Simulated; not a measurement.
# Ta2O5, r2SCAN: a self-consistent calculation at fixed positions

Program: an electronic-structure code (development build), plane waves with its own PAW datasets. The cell is strained, with displaced atoms. It was generated, and needn't be a real material.

## Input

Lengths are in Å, energies in eV and positions fractional. Keys for the starting density, mixing and convergence are left out.

```yaml
crystal:
  lattice:
    - [2.57144524, 2.31358731, -0.00805285]
    - [2.58690162, -2.33077415, 0.01056363]
    - [1.80215716, 0.01601595, -5.44891522]
  atoms:
    - { symbol: Ta, position: [0.2124118, 0.21017531, 0.7348008] }
    - { symbol: Ta, position: [0.78357413, 0.76614739, 0.27429125] }
    - { symbol: O, position: [0.35417017, 0.0242262, 0.06405569] }
    - { symbol: O, position: [0.9811166, 0.64345349, 0.93112065] }
    - { symbol: O, position: [0.76411073, 0.41363824, 0.66949008] }
    - { symbol: O, position: [0.58539458, 0.2235686, 0.32692002] }
    - { symbol: O, position: [0.20006662, 0.80582566, 0.50164842] }
kpoints:
  mp_grid: { grid: [5, 5, 4], shift: [0.5, 0.0, 0.5] }
magnetization:
  spin_polarized: false
scf:
  occupations: { method: fermi_dirac, width: 0.0596 }
  lower_state_search: "off"
hamiltonian:
  pseudopotentials: { kind: paw }
  xc: r2scan
basis:
  ecutwfc: 500
```

## Result

- Free energy: -22733.5514 eV per cell, -3247.6502 eV per atom (its zero depends on the PAW datasets)
- Energy extrapolated to zero smearing: -22733.5514 eV per cell
- Valence electrons: 56
- k-points at the start of the run: 50
- Spin: not polarised

Electrons near each atom are the smooth valence density's integral over a sphere (radii in Å: Ta 1.40, O 0.95). The spheres may overlap, only waves up to 11 Å⁻¹ are summed, and the values aren't ionic charges.

| Atom | Electrons |
|---|---|
| Ta 1 | 12.13 |
| Ta 2 | 12.04 |
| O 3 | 5.83 |
| O 4 | 5.85 |
| O 5 | 6.06 |
| O 6 | 6.05 |
| O 7 | 5.90 |

Long-wave Fourier components of the smooth valence density, as its integral over the cell times exp(-iG·r), in electrons:

| h k l | d, Å | Re | Im |
|---|---|---|---|
| 0 0 1 | 5.450 | -3.04 | 0.23 |
| 0 1 0 | 3.385 | 2.61 | 0.54 |
| 1 0 0 | 3.355 | 2.80 | -0.56 |
| 0 1 1 | 3.193 | 10.8 | -5.01 |
| 1 0 1 | 3.188 | 11.0 | 4.95 |
| 0 0 2 | 2.725 | -5.76 | 0.62 |
| 0 1 -1 | 2.637 | -6.20 | 6.77 |
| 1 0 -1 | 2.611 | -6.14 | -8.31 |
| 1 1 1 | 2.553 | -1.48 | 0.70 |
| 1 1 0 | 2.449 | -7.55 | -0.77 |
| 1 0 2 | 2.389 | -1.77 | -6.99 |
| 0 1 2 | 2.382 | -1.52 | 7.14 |
| 1 -1 0 | 2.322 | -2.04 | -15.1 |
| 1 1 2 | 2.196 | -3.66 | -0.59 |

This state isn't known to be the ground state.
